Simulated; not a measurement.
# ReTi, PBE: a self-consistent calculation at fixed positions

Program: an electronic-structure code (development build), plane waves with its own PAW datasets. The cell matches entry 1523516 of the Crystallography Open Database, at 1.021 times its volume per atom.

## Input

Lengths are in Å, energies in eV and positions fractional. Keys for the starting density, mixing and convergence are left out.

```yaml
crystal:
  lattice:
    - [3.13947, 0.0, 0.0]
    - [0.0, 3.13947, 0.0]
    - [0.0, 0.0, 3.13947]
  atoms:
    - { symbol: Re, position: [0.0, 0.0, 0.0] }
    - { symbol: Ti, position: [0.5, 0.5, 0.5] }
kpoints:
  mp_grid: { grid: [6, 6, 6], shift: [0.0, 0.0, 0.0] }
magnetization:
  spin_polarized: false
scf:
  occupations: { method: fermi_dirac }
  lower_state_search: "off"
hamiltonian:
  pseudopotentials: { kind: paw }
  xc: pbe
basis:
  ecutwfc: 420
```

## Result

- Free energy: -13368.5542 eV per cell, -6684.2771 eV per atom (its zero depends on the PAW datasets)
- Energy extrapolated to zero smearing: -13368.5290 eV per cell
- Valence electrons: 27
- k-points at the start of the run: 20
- Spin: not polarised

Electrons near each atom are the smooth valence density's integral over a sphere (radii in Å: Re 1.40, Ti 1.40). The spheres may overlap, only waves up to 11 Å⁻¹ are summed, and the values aren't ionic charges.

| Atom | Electrons |
|---|---|
| Re 1 | 13.70 |
| Ti 2 | 11.27 |

Long-wave Fourier components of the smooth valence density, as its integral over the cell times exp(-iG·r), in electrons:

| h k l | d, Å | Re | Im |
|---|---|---|---|
| 0 0 1 | 3.139 | 1.05 | 0.00 |
| 0 1 0 | 3.139 | 1.05 | 0.00 |
| 1 0 0 | 3.139 | 1.05 | 0.00 |
| 0 1 1 | 2.220 | 10.9 | 0.00 |
| 0 1 -1 | 2.220 | 10.9 | 0.00 |
| 1 0 1 | 2.220 | 10.9 | 0.00 |
| 1 0 -1 | 2.220 | 10.9 | 0.00 |
| 1 1 0 | 2.220 | 10.9 | 0.00 |
| 1 -1 0 | 2.220 | 10.9 | 0.00 |
| 1 1 1 | 1.813 | -0.50 | 0.00 |
| 1 1 -1 | 1.813 | -0.50 | 0.00 |
| 1 -1 1 | 1.813 | -0.50 | 0.00 |
| 1 -1 -1 | 1.813 | -0.50 | 0.00 |
| 0 0 2 | 1.570 | 5.83 | 0.00 |

This state isn't known to be the ground state.
